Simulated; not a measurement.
# Sb4Na4Ti4O2, PBE: a self-consistent calculation at fixed positions

Program: an electronic-structure code (development build), plane waves with its own PAW datasets. The cell matches entry 1521710 of the Crystallography Open Database, at 0.981 times its volume per atom.

## Input

Lengths are in Å, energies in eV and positions fractional. Keys for the starting density, mixing and convergence are left out.

```yaml
crystal:
  lattice:
    - [-2.06334802, 2.06334802, 8.22731852]
    - [4.12669604, -4.12669604, 16.45463705]
    - [2.06334802, 2.06334802, -8.22731852]
  atoms:
    - { symbol: Sb, position: [0.12149, 0.060745, 0.0] }
    - { symbol: Sb, position: [0.12149, 0.560745, 0.0] }
    - { symbol: Sb, position: [0.87851, 0.439255, 0.0] }
    - { symbol: Sb, position: [0.87851, 0.939255, 0.0] }
    - { symbol: Na, position: [0.3188, 0.1594, 0.0] }
    - { symbol: Na, position: [0.3188, 0.6594, 0.0] }
    - { symbol: Na, position: [0.6812, 0.3406, 0.0] }
    - { symbol: Na, position: [0.6812, 0.8406, 0.0] }
    - { symbol: Ti, position: [0.5, 0.0, 0.5] }
    - { symbol: Ti, position: [0.5, 0.5, 0.5] }
    - { symbol: Ti, position: [0.0, 0.25, 0.5] }
    - { symbol: Ti, position: [0.0, 0.75, 0.5] }
    - { symbol: O, position: [0.5, 0.25, 0.0] }
    - { symbol: O, position: [0.5, 0.75, 0.0] }
kpoints:
  mp_grid: { grid: [5, 3, 6], shift: [0.0, 0.0, 0.5] }
magnetization:
  spin_polarized: true
scf:
  occupations: { method: fermi_dirac }
hamiltonian:
  pseudopotentials: { kind: paw }
  xc: pbe
basis:
  ecutwfc: 420
```

## Result

- Free energy: -43027.5004 eV per cell, -3073.3929 eV per atom (its zero depends on the PAW datasets)
- Energy extrapolated to zero smearing: -43027.3798 eV per cell
- Valence electrons: 156
- k-points at the start of the run: 45
- Spin: collinear, with every site's spin moment under 0.01 μB

Electrons near each atom are the smooth valence density's integral over a sphere (radii in Å: Sb 1.40, Na 1.40, Ti 1.40, O 0.95). The spheres may overlap, only waves up to 11 Å⁻¹ are summed, and the values aren't ionic charges.

| Atom | Electrons |
|---|---|
| Sb 1 | 13.29 |
| Sb 2 | 13.29 |
| Sb 3 | 13.29 |
| Sb 4 | 13.29 |
| Na 5 | 8.31 |
| Na 6 | 8.31 |
| Na 7 | 8.31 |
| Na 8 | 8.31 |
| Ti 9 | 11.10 |
| Ti 10 | 11.10 |
| Ti 11 | 11.10 |
| Ti 12 | 11.10 |
| O 13 | 5.72 |
| O 14 | 5.72 |

Long-wave Fourier components of the smooth valence density, as its integral over the cell times exp(-iG·r), in electrons:

| h k l | d, Å | Re | Im |
|---|---|---|---|
| 1 2 -1 | 8.227 | 36.2 | 0.00 |
| 2 4 -2 | 4.114 | -3.12 | 0.00 |
| 0 2 0 | 4.003 | 9.25 | 0.00 |
| 0 2 -1 | 4.003 | 9.26 | 0.00 |
| 1 0 0 | 4.003 | 9.26 | 0.00 |
| 1 0 -1 | 4.003 | 9.25 | 0.00 |
| 1 4 -1 | 3.298 | -8.07 | 0.00 |
| 1 4 -2 | 3.298 | -8.07 | 0.00 |
| 2 2 -1 | 3.298 | -8.07 | 0.00 |
| 2 2 -2 | 3.298 | -8.07 | 0.00 |
| 0 0 1 | 2.918 | 41.4 | 0.00 |
| 1 -2 0 | 2.918 | 41.4 | 0.00 |
| 0 4 -1 | 2.750 | -33.9 | 0.00 |
| 1 2 0 | 2.750 | -33.9 | 0.00 |

This state isn't known to be the ground state.
